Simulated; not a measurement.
# Ho3Au2, a composed functional: a self-consistent calculation at fixed positions

Program: an electronic-structure code (development build), plane waves with its own PAW datasets. The system is an isolated atom, molecule or cluster in a periodic box.

## Input

Lengths are in Å, energies in eV and positions fractional. Keys for the starting density, mixing and convergence are left out.

```yaml
crystal:
  lattice:
    - [15.112623, 0.0, 0.0]
    - [0.0, 15.112623, 0.0]
    - [0.0, 0.0, 15.112623]
  atoms:
    - { symbol: Ho, position: [0.5, 0.5, 0.5] }
    - { symbol: Ho, position: [0.343360111, 0.5, 0.362225783] }
    - { symbol: Au, position: [0.384926562, 0.65235167, 0.460321026] }
    - { symbol: Ho, position: [0.426493013, 0.65235167, 0.637774217] }
    - { symbol: Au, position: [0.603697357, 0.5, 0.337977521] }
kpoints:
  mp_grid: { grid: [1, 1, 1], shift: [0.0, 0.0, 0.0] }
magnetization:
  spin_polarized: false
scf:
  occupations: { method: gaussian, width: 0.1343 }
hamiltonian:
  pseudopotentials: { kind: paw }
  xc: { exchange: r2scan, correlation: pbe }
basis:
  ecutwfc: 500
```

## Result

- Free energy: -60293.4045 eV per cell, -12058.6809 eV per atom (its zero depends on the PAW datasets)
- Energy extrapolated to zero smearing: -60293.1129 eV per cell
- Valence electrons: 101
- k-points at the start of the run: 1
- Spin: not polarised

Electrons near each atom are the smooth valence density's integral over a sphere (radii in Å: Ho 1.40, Au 1.40). The spheres may overlap, only waves up to 11 Å⁻¹ are summed, and the values aren't ionic charges.

| Atom | Electrons |
|---|---|
| Ho 1 | 18.90 |
| Ho 2 | 18.88 |
| Au 3 | 17.90 |
| Ho 4 | 18.89 |
| Au 5 | 17.77 |

Long-wave Fourier components of the smooth valence density, as its integral over the cell times exp(-iG·r), in electrons:

| h k l | d, Å | Re | Im |
|---|---|---|---|
| 0 0 1 | 15.113 | -75.0 | -20.7 |
| 0 1 0 | 15.113 | -82.2 | 32.0 |
| 1 0 0 | 15.113 | -78.9 | -27.0 |
| 0 1 1 | 10.686 | 51.7 | -0.50 |
| 0 1 -1 | 10.686 | 68.9 | -49.8 |
| 1 0 1 | 10.686 | 60.5 | 33.3 |
| 1 0 -1 | 10.686 | 59.1 | 11.8 |
| 1 1 0 | 10.686 | 81.0 | -8.30 |
| 1 -1 0 | 10.686 | 46.8 | 43.4 |
| 1 1 1 | 8.725 | -53.2 | -6.48 |
| 1 1 -1 | 8.725 | -71.1 | 17.0 |
| 1 -1 1 | 8.725 | -41.5 | -52.3 |
| 1 -1 -1 | 8.725 | -27.0 | -17.2 |
| 0 0 2 | 7.556 | 20.8 | 24.4 |

This state isn't known to be the ground state.
